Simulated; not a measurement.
# Be8Si2, a composed functional: a self-consistent calculation at fixed positions

Program: an electronic-structure code (development build), plane waves with its own PAW datasets. The system is an isolated atom, molecule or cluster in a periodic box.

## Input

Lengths are in Å, energies in eV and positions fractional. Keys for the starting density, mixing and convergence are left out.

```yaml
crystal:
  lattice:
    - [15.751748, 0.0, 0.0]
    - [0.0, 15.751748, 0.0]
    - [0.0, 0.0, 15.751748]
  atoms:
    - { symbol: Be, position: [0.5, 0.5, 0.5] }
    - { symbol: Si, position: [0.627241101, 0.5, 0.5] }
    - { symbol: Be, position: [0.627241101, 0.5, 0.627241101] }
    - { symbol: Be, position: [0.627241101, 0.627241101, 0.5] }
    - { symbol: Be, position: [0.627241101, 0.372758899, 0.5] }
    - { symbol: Si, position: [0.372758899, 0.5, 0.5] }
    - { symbol: Be, position: [0.372758899, 0.5, 0.372758899] }
    - { symbol: Be, position: [0.372758899, 0.372758899, 0.5] }
    - { symbol: Be, position: [0.372758899, 0.627241101, 0.5] }
    - { symbol: Be, position: [0.627241101, 0.5, 0.372758899] }
kpoints:
  mp_grid: { grid: [1, 1, 1], shift: [0.0, 0.0, 0.0] }
magnetization:
  spin_polarized: false
scf:
  occupations: { method: fermi_dirac }
  lower_state_search: "off"
hamiltonian:
  pseudopotentials: { kind: paw }
  xc: { exchange: r2scan, correlation: pbesol }
basis:
  ecutwfc: 500
```

## Result

- Free energy: -2006.2293 eV per cell, -200.6229 eV per atom (its zero depends on the PAW datasets)
- Energy extrapolated to zero smearing: -2006.0259 eV per cell
- Valence electrons: 24
- k-points at the start of the run: 1
- Spin: not polarised

Electrons near each atom are the smooth valence density's integral over a sphere (radii in Å: Be 1.31, Si 1.40). The spheres may overlap, only waves up to 11 Å⁻¹ are summed, and the values aren't ionic charges.

| Atom | Electrons |
|---|---|
| Be 1 | 1.96 |
| Si 2 | 4.08 |
| Be 3 | 1.45 |
| Be 4 | 1.45 |
| Be 5 | 1.45 |
| Si 6 | 3.89 |
| Be 7 | 1.44 |
| Be 8 | 1.43 |
| Be 9 | 1.43 |
| Be 10 | 1.45 |

Long-wave Fourier components of the smooth valence density, as its integral over the cell times exp(-iG·r), in electrons:

| h k l | d, Å | Re | Im |
|---|---|---|---|
| 0 0 1 | 15.752 | -21.0 | -1.35 |
| 0 1 0 | 15.752 | -20.4 | 0.00 |
| 1 0 0 | 15.752 | -16.6 | 1.45 |
| 0 1 1 | 11.138 | 17.8 | 1.27 |
| 0 1 -1 | 11.138 | 17.8 | -1.27 |
| 1 0 1 | 11.138 | 13.7 | -0.05 |
| 1 0 -1 | 11.138 | 15.5 | -1.88 |
| 1 1 0 | 11.138 | 14.2 | -1.36 |
| 1 -1 0 | 11.138 | 14.2 | -1.36 |
| 1 1 1 | 9.094 | -11.6 | 0.04 |
| 1 1 -1 | 9.094 | -13.2 | 1.77 |
| 1 -1 1 | 9.094 | -11.6 | 0.04 |
| 1 -1 -1 | 9.094 | -13.2 | 1.77 |
| 0 0 2 | 7.876 | 14.6 | 1.56 |

This state isn't known to be the ground state.
